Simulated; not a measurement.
# Ca2Ti2O6, r2SCAN +U: a self-consistent calculation at fixed positions

Program: an electronic-structure code (development build), plane waves with its own PAW datasets. The cell matches entry 1011210 of the Crystallography Open Database, at 0.998 times its volume per atom.

## Input

Lengths are in Å, energies in eV and positions fractional. Keys for the starting density, mixing and convergence are left out.

```yaml
crystal:
  lattice:
    - [2.64917668, 2.68115467, -3.77440223]
    - [2.64917668, -2.68115467, 0.0]
    - [2.64917668, 2.68115467, 3.77440223]
  atoms:
    - { symbol: Ca, position: [0.25, 0.5, 0.25] }
    - { symbol: Ca, position: [0.75, 0.5, 0.75] }
    - { symbol: Ti, position: [0.25, 0.0, 0.75] }
    - { symbol: Ti, position: [0.75, 0.0, 0.25] }
    - { symbol: O, position: [0.0, 0.0, 0.0] }
    - { symbol: O, position: [0.5, 0.0, 0.5] }
    - { symbol: O, position: [0.0, 0.0, 0.5] }
    - { symbol: O, position: [0.5, 0.0, 0.0] }
    - { symbol: O, position: [0.25, 0.5, 0.75] }
    - { symbol: O, position: [0.75, 0.5, 0.25] }
kpoints:
  mp_grid: { grid: [4, 5, 4], shift: [0.5, 0.5, 0.5] }
magnetization:
  spin_polarized: false
scf:
  occupations: { method: fermi_dirac }
hamiltonian:
  pseudopotentials: { kind: paw }
  xc: r2scan
  hubbard:
    projectors: all-electron-ortho-atomic
    sites: [{ species: Ti, l: d, u_eff: 3.25 }]
basis:
  ecutwfc: 500
```

## Result

- Free energy: -12075.8824 eV per cell, -1207.5882 eV per atom (its zero depends on the PAW datasets)
- Energy extrapolated to zero smearing: -12075.8824 eV per cell
- Valence electrons: 80
- k-points at the start of the run: 26
- Spin: not polarised

Electrons near each atom are the smooth valence density's integral over a sphere (radii in Å: Ca 1.40, Ti 1.40, O 0.95). The spheres may overlap, only waves up to 11 Å⁻¹ are summed, and the values aren't ionic charges.

| Atom | Electrons |
|---|---|
| Ca 1 | 8.40 |
| Ca 2 | 8.40 |
| Ti 3 | 12.67 |
| Ti 4 | 12.67 |
| O 5 | 5.86 |
| O 6 | 5.86 |
| O 7 | 5.86 |
| O 8 | 5.86 |
| O 9 | 5.86 |
| O 10 | 5.86 |

Eigenvalues of the Hubbard occupation matrices (for one spin):

- Ti 3 3d: 0.17 0.17 0.17 0.30 0.30
- Ti 4 3d: 0.17 0.17 0.17 0.30 0.30

Long-wave Fourier components of the smooth valence density, as the integral over the cell of the density times exp(-iG·r), in electrons:

| h k l | d, Å | Re | Im |
|---|---|---|---|
| 1 0 -1 | 3.774 | -13.6 | 0.00 |
| 0 1 0 | 3.769 | 13.6 | 0.00 |
| 1 0 1 | 3.769 | 13.6 | 0.00 |
| 1 -1 1 | 2.681 | 14.6 | 0.00 |
| 0 0 2 | 2.667 | -14.5 | 0.00 |
| 1 1 -1 | 2.667 | -14.5 | 0.00 |
| 1 -1 -1 | 2.667 | -14.5 | 0.00 |
| 2 0 0 | 2.667 | -14.5 | 0.00 |
| 1 1 1 | 2.649 | 14.4 | 0.00 |
| 0 1 -2 | 2.186 | 18.3 | 0.00 |
| 2 -1 0 | 2.186 | 18.3 | 0.00 |
| 0 1 2 | 2.168 | 18.1 | 0.00 |
| 2 1 0 | 2.168 | 18.1 | 0.00 |
| 2 0 -2 | 1.887 | 32.3 | 0.00 |

This state isn't known to be the ground state.
